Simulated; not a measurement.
# Cd2W2O8, r2SCAN: a self-consistent calculation at fixed positions

Program: an electronic-structure code (development build), plane waves with its own PAW datasets. The cell is a known structure type with other elements put in, then strained and with its atoms displaced. It was generated, and needn't be a real material.

## Input

Lengths are in Å, energies in eV and positions fractional. Keys for the starting density, mixing and convergence are left out.

```yaml
crystal:
  lattice:
    - [5.023401, -0.048347, -0.056187]
    - [-0.058945, 6.189742, -0.008412]
    - [-0.117204, -0.006685, 5.056027]
  atoms:
    - { symbol: Cd, position: [0.506845, 0.725875, 0.239506] }
    - { symbol: Cd, position: [0.532865, 0.313165, 0.740414] }
    - { symbol: W, position: [0.991006, 0.188957, 0.284658] }
    - { symbol: W, position: [0.997235, 0.813574, 0.756326] }
    - { symbol: O, position: [0.260008, 0.390238, 0.390696] }
    - { symbol: O, position: [0.72687, 0.35091, 0.092164] }
    - { symbol: O, position: [0.76886, 0.605988, 0.595517] }
    - { symbol: O, position: [0.268609, 0.609759, 0.922824] }
    - { symbol: O, position: [0.216903, 0.899877, 0.447802] }
    - { symbol: O, position: [0.765193, 0.870776, 0.042326] }
    - { symbol: O, position: [0.71712, 0.126275, 0.52107] }
    - { symbol: O, position: [0.211894, 0.08781, 0.933598] }
kpoints:
  mp_grid: { grid: [4, 3, 4], shift: [0.5, 0.5, 0.5] }
magnetization:
  spin_polarized: false
scf:
  occupations: { method: gaussian, width: 0.0786 }
  lower_state_search: "off"
hamiltonian:
  pseudopotentials: { kind: paw }
  xc: r2scan
basis:
  ecutwfc: 500
```

## Result

- Free energy: -41878.0195 eV per cell, -3489.8350 eV per atom (its zero depends on the PAW datasets)
- Energy extrapolated to zero smearing: -41878.0195 eV per cell
- Valence electrons: 116
- k-points at the start of the run: 24
- Spin: not polarised

Electrons near each atom are the smooth valence density's integral over a sphere (radii in Å: Cd 1.40, W 1.40, O 0.95). The spheres may overlap, only waves up to 11 Å⁻¹ are summed, and the values aren't ionic charges.

| Atom | Electrons |
|---|---|
| Cd 1 | 19.07 |
| Cd 2 | 19.13 |
| W 3 | 12.64 |
| W 4 | 12.64 |
| O 5 | 5.66 |
| O 6 | 5.70 |
| O 7 | 5.71 |
| O 8 | 5.62 |
| O 9 | 5.70 |
| O 10 | 5.80 |
| O 11 | 5.81 |
| O 12 | 5.62 |

Long-wave Fourier components of the smooth valence density, as its integral over the cell times exp(-iG·r), in electrons:

| h k l | d, Å | Re | Im |
|---|---|---|---|
| 0 1 0 | 6.189 | -0.15 | 0.48 |
| 0 0 1 | 5.054 | -1.27 | -0.82 |
| 1 0 0 | 5.020 | -11.9 | 4.97 |
| 1 -1 0 | 3.936 | 13.4 | -2.05 |
| 0 1 -1 | 3.921 | -9.13 | 8.61 |
| 0 1 1 | 3.909 | 8.93 | 1.80 |
| 1 1 0 | 3.863 | 20.6 | -0.96 |
| 1 0 -1 | 3.625 | 0.59 | -1.62 |
| 1 0 1 | 3.502 | -3.20 | 0.42 |
| 1 -1 -1 | 3.144 | -39.4 | 1.48 |
| 1 1 -1 | 3.112 | 35.6 | -5.23 |
| 0 2 0 | 3.094 | -28.6 | 5.99 |
| 1 -1 1 | 3.068 | 43.4 | 3.69 |
| 1 1 1 | 3.028 | -34.5 | 3.94 |

This state isn't known to be the ground state.
